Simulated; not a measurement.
# Au2Pb4K2LiAlF6, a composed functional: a self-consistent calculation at fixed positions

Program: an electronic-structure code (development build), plane waves with its own PAW datasets. The cell is a stack of two films. It was generated, and needn't be a real material.

## Input

Lengths are in Å, energies in eV and positions fractional. Keys for the starting density, mixing and convergence are left out.

```yaml
crystal:
  lattice:
    - [5.461352, -0.023258, 0.126107]
    - [2.70995, 5.327995, -0.083939]
    - [0.238743, -0.312275, 10.744967]
  atoms:
    - { symbol: Au, position: [0.906446, 0.672587, 0.170724] }
    - { symbol: Au, position: [0.40855, 0.709707, 0.167779] }
    - { symbol: Pb, position: [0.393778, 0.236508, 0.095913] }
    - { symbol: Pb, position: [0.558115, 0.875089, 0.419766] }
    - { symbol: Pb, position: [0.90717, 0.217902, 0.251476] }
    - { symbol: Pb, position: [0.247722, 0.502606, 0.427374] }
    - { symbol: K, position: [0.358127, 0.493752, 0.667719] }
    - { symbol: K, position: [0.025036, 0.162086, 0.895779] }
    - { symbol: Li, position: [0.658421, 0.840318, 0.803851] }
    - { symbol: Al, position: [0.985597, 0.177795, 0.577406] }
    - { symbol: F, position: [0.84358, 0.504224, 0.687554] }
    - { symbol: F, position: [0.303702, 0.002253, 0.677457] }
    - { symbol: F, position: [0.538722, 0.13088, 0.905604] }
    - { symbol: F, position: [0.029219, 0.639913, 0.903696] }
    - { symbol: F, position: [0.505757, 0.617509, 0.91939] }
    - { symbol: F, position: [0.884728, 0.015355, 0.681104] }
kpoints:
  mp_grid: { grid: [4, 4, 2], shift: [0.5, 0.5, 0.0] }
magnetization:
  spin_polarized: false
scf:
  occupations: { method: fermi_dirac }
  lower_state_search: "off"
hamiltonian:
  pseudopotentials: { kind: paw }
  xc: { exchange: r2scan, correlation: pbesol }
total_charge: -1
basis:
  ecutwfc: 500
```

## Result

- Free energy: -82803.2488 eV per cell, -5175.2030 eV per atom (its zero depends on the PAW datasets)
- Energy extrapolated to zero smearing: -82803.1995 eV per cell
- Valence electrons: 161
- k-points at the start of the run: 16
- Spin: not polarised

Electrons near each atom are the smooth valence density's integral over a sphere (radii in Å: Au 1.40, Pb 1.40, K 1.40, Li 1.40, Al 1.40, F 0.96). The spheres may overlap, only waves up to 11 Å⁻¹ are summed, and the values aren't ionic charges.

| Atom | Electrons |
|---|---|
| Au 1 | 17.90 |
| Au 2 | 17.86 |
| Pb 3 | 12.05 |
| Pb 4 | 11.96 |
| Pb 5 | 12.01 |
| Pb 6 | 12.05 |
| K 7 | 7.92 |
| K 8 | 7.86 |
| Li 9 | 3.06 |
| Al 10 | 2.75 |
| F 11 | 6.74 |
| F 12 | 6.77 |
| F 13 | 6.78 |
| F 14 | 6.70 |
| F 15 | 6.69 |
| F 16 | 6.82 |

Long-wave Fourier components of the smooth valence density, as its integral over the cell times exp(-iG·r), in electrons:

| h k l | d, Å | Re | Im |
|---|---|---|---|
| 0 0 1 | 10.724 | 15.3 | -18.3 |
| 0 0 2 | 5.362 | -18.8 | -14.9 |
| 0 1 0 | 5.333 | -11.4 | 14.5 |
| 0 1 -1 | 4.886 | -16.0 | -8.82 |
| 1 0 0 | 4.870 | -6.70 | -7.58 |
| 1 1 0 | 4.846 | -8.84 | 0.51 |
| 0 1 1 | 4.671 | 10.2 | 9.69 |
| 1 0 1 | 4.549 | -1.77 | 5.45 |
| 1 1 1 | 4.440 | -1.47 | 5.32 |
| 1 1 -1 | 4.392 | 0.17 | -3.41 |
| 1 0 -1 | 4.329 | -0.14 | -0.71 |
| 0 1 -2 | 3.892 | -7.48 | -10.7 |
| 1 0 2 | 3.729 | -20.7 | -14.3 |
| 0 1 2 | 3.679 | 5.87 | 0.77 |

This state isn't known to be the ground state.
